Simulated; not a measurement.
# CsSbF6, PBE: a self-consistent calculation at fixed positions

Program: an electronic-structure code (development build), plane waves with its own PAW datasets. The cell is strained, with displaced atoms. It was generated, and needn't be a real material.

## Input

Lengths are in Å, energies in eV and positions fractional. Keys for the starting density, mixing and convergence are left out.

```yaml
crystal:
  lattice:
    - [4.066159, 2.336211, 2.846079]
    - [-4.043185, 2.34582, 2.805145]
    - [0.019809, -4.677359, 2.82174]
  atoms:
    - { symbol: Cs, position: [0.497287, 0.500149, 0.502768] }
    - { symbol: Sb, position: [0.994829, 0.988724, 0.013387] }
    - { symbol: F, position: [0.210085, 0.281135, 0.930054] }
    - { symbol: F, position: [0.918932, 0.190777, 0.291498] }
    - { symbol: F, position: [0.299973, 0.920545, 0.208732] }
    - { symbol: F, position: [0.79631, 0.730529, 0.092622] }
    - { symbol: F, position: [0.069911, 0.802061, 0.69775] }
    - { symbol: F, position: [0.719012, 0.081379, 0.806921] }
kpoints:
  mp_grid: { grid: [4, 4, 4], shift: [0.0, 0.5, 0.5] }
magnetization:
  spin_polarized: false
scf:
  occupations: { method: fermi_dirac }
  lower_state_search: "off"
hamiltonian:
  pseudopotentials: { kind: paw }
  xc: pbe
basis:
  ecutwfc: 420
```

## Result

- Free energy: -17008.9505 eV per cell, -2126.1188 eV per atom (its zero depends on the PAW datasets)
- Energy extrapolated to zero smearing: -17008.9505 eV per cell
- Valence electrons: 66
- k-points at the start of the run: 32
- Spin: not polarised

Electrons near each atom are the smooth valence density's integral over a sphere (radii in Å: Cs 1.40, Sb 1.40, F 0.96). The spheres may overlap, only waves up to 11 Å⁻¹ are summed, and the values aren't ionic charges.

| Atom | Electrons |
|---|---|
| Cs 1 | 6.68 |
| Sb 2 | 14.06 |
| F 3 | 6.68 |
| F 4 | 6.74 |
| F 5 | 6.68 |
| F 6 | 6.78 |
| F 7 | 6.68 |
| F 8 | 6.71 |

Long-wave Fourier components of the smooth valence density, as its integral over the cell times exp(-iG·r), in electrons:

| h k l | d, Å | Re | Im |
|---|---|---|---|
| 1 0 0 | 5.428 | 17.7 | 0.76 |
| 0 0 1 | 5.402 | 17.3 | -1.97 |
| 0 1 0 | 5.388 | 19.7 | 0.90 |
| 0 1 -1 | 4.057 | 14.9 | 1.15 |
| 1 -1 0 | 4.054 | 16.4 | 0.33 |
| 1 0 -1 | 4.048 | 14.0 | 1.05 |
| 1 0 1 | 3.642 | 12.6 | 0.17 |
| 1 1 0 | 3.629 | 13.7 | 2.06 |
| 0 1 1 | 3.611 | 14.7 | -1.83 |
| 1 -1 1 | 3.256 | 13.2 | 0.10 |
| 1 1 -1 | 3.243 | 11.3 | 1.38 |
| 1 -1 -1 | 3.230 | 12.0 | 1.49 |
| 1 1 1 | 2.824 | -20.9 | 1.45 |
| 2 0 0 | 2.714 | -1.44 | 2.48 |

This state isn't known to be the ground state.
